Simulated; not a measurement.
# N6Ba2Tb2, PBE: a self-consistent calculation at fixed positions

Program: an electronic-structure code (development build), plane waves with its own PAW datasets. The cell is a known structure type with other elements put in, then strained and with its atoms displaced. It was generated, and needn't be a real material.

## Input

Lengths are in Å, energies in eV and positions fractional. Keys for the starting density, mixing and convergence are left out.

```yaml
crystal:
  lattice:
    - [-3.09858, 3.052149, 4.337042]
    - [3.083677, -3.081665, 4.347354]
    - [3.105808, 3.088927, -4.357967]
  atoms:
    - { symbol: "N", position: [0.214391, 0.214258, 0.486712] }
    - { symbol: "N", position: [0.266471, 0.77411, 0.992698] }
    - { symbol: "N", position: [0.775634, 0.77612, 0.492538] }
    - { symbol: "N", position: [0.726604, 0.213817, 0.002751] }
    - { symbol: Ba, position: [0.254652, 0.742547, 0.495473] }
    - { symbol: Ba, position: [0.738248, 0.249591, 0.494024] }
    - { symbol: Tb, position: [0.997885, 0.00755, 0.003213] }
    - { symbol: Tb, position: [0.501248, 0.500918, 0.002969] }
    - { symbol: "N", position: [0.253498, 0.299391, 0.054029] }
    - { symbol: "N", position: [0.74956, 0.703649, 0.949028] }
kpoints:
  mp_grid: { grid: [4, 4, 4], shift: [0.0, 0.0, 0.5] }
magnetization:
  spin_polarized: false
scf:
  occupations: { method: fermi_dirac }
  lower_state_search: "off"
hamiltonian:
  pseudopotentials: { kind: paw }
  xc: pbe
basis:
  ecutwfc: 420
```

## Result

- Free energy: -34082.4825 eV per cell, -3408.2483 eV per atom (its zero depends on the PAW datasets)
- Energy extrapolated to zero smearing: -34082.0463 eV per cell
- Valence electrons: 88
- k-points at the start of the run: 32
- Spin: not polarised

Electrons near each atom are the smooth valence density's integral over a sphere (radii in Å: N 1.02, Ba 1.40, Tb 1.40). The spheres may overlap, only waves up to 11 Å⁻¹ are summed, and the values aren't ionic charges.

| Atom | Electrons |
|---|---|
| N 1 | 4.61 |
| N 2 | 4.59 |
| N 3 | 4.61 |
| N 4 | 4.64 |
| Ba 5 | 7.39 |
| Ba 6 | 7.39 |
| Tb 7 | 17.57 |
| Tb 8 | 17.40 |
| N 9 | 4.63 |
| N 10 | 4.61 |

Long-wave Fourier components of the smooth valence density, as its integral over the cell times exp(-iG·r), in electrons:

| h k l | d, Å | Re | Im |
|---|---|---|---|
| 1 0 -1 | 5.048 | 0.46 | 0.39 |
| 0 1 0 | 5.032 | 0.46 | -0.51 |
| 0 1 -1 | 5.030 | 1.01 | -0.53 |
| 1 0 0 | 4.998 | -0.18 | 0.34 |
| 0 0 1 | 4.364 | 25.7 | -1.48 |
| 1 -1 0 | 4.354 | 25.8 | 1.04 |
| 1 1 -1 | 4.342 | 25.0 | 0.13 |
| 1 -1 -1 | 3.095 | 22.7 | 1.65 |
| 1 1 -2 | 3.089 | 24.4 | 0.89 |
| 0 2 -1 | 3.078 | 24.2 | -1.06 |
| 2 0 -1 | 3.071 | 23.9 | 0.53 |
| 1 -1 1 | 3.071 | 23.8 | -0.07 |
| 1 1 0 | 3.067 | 24.3 | -0.12 |
| 1 0 -2 | 2.640 | 3.20 | 0.21 |

This state isn't known to be the ground state.
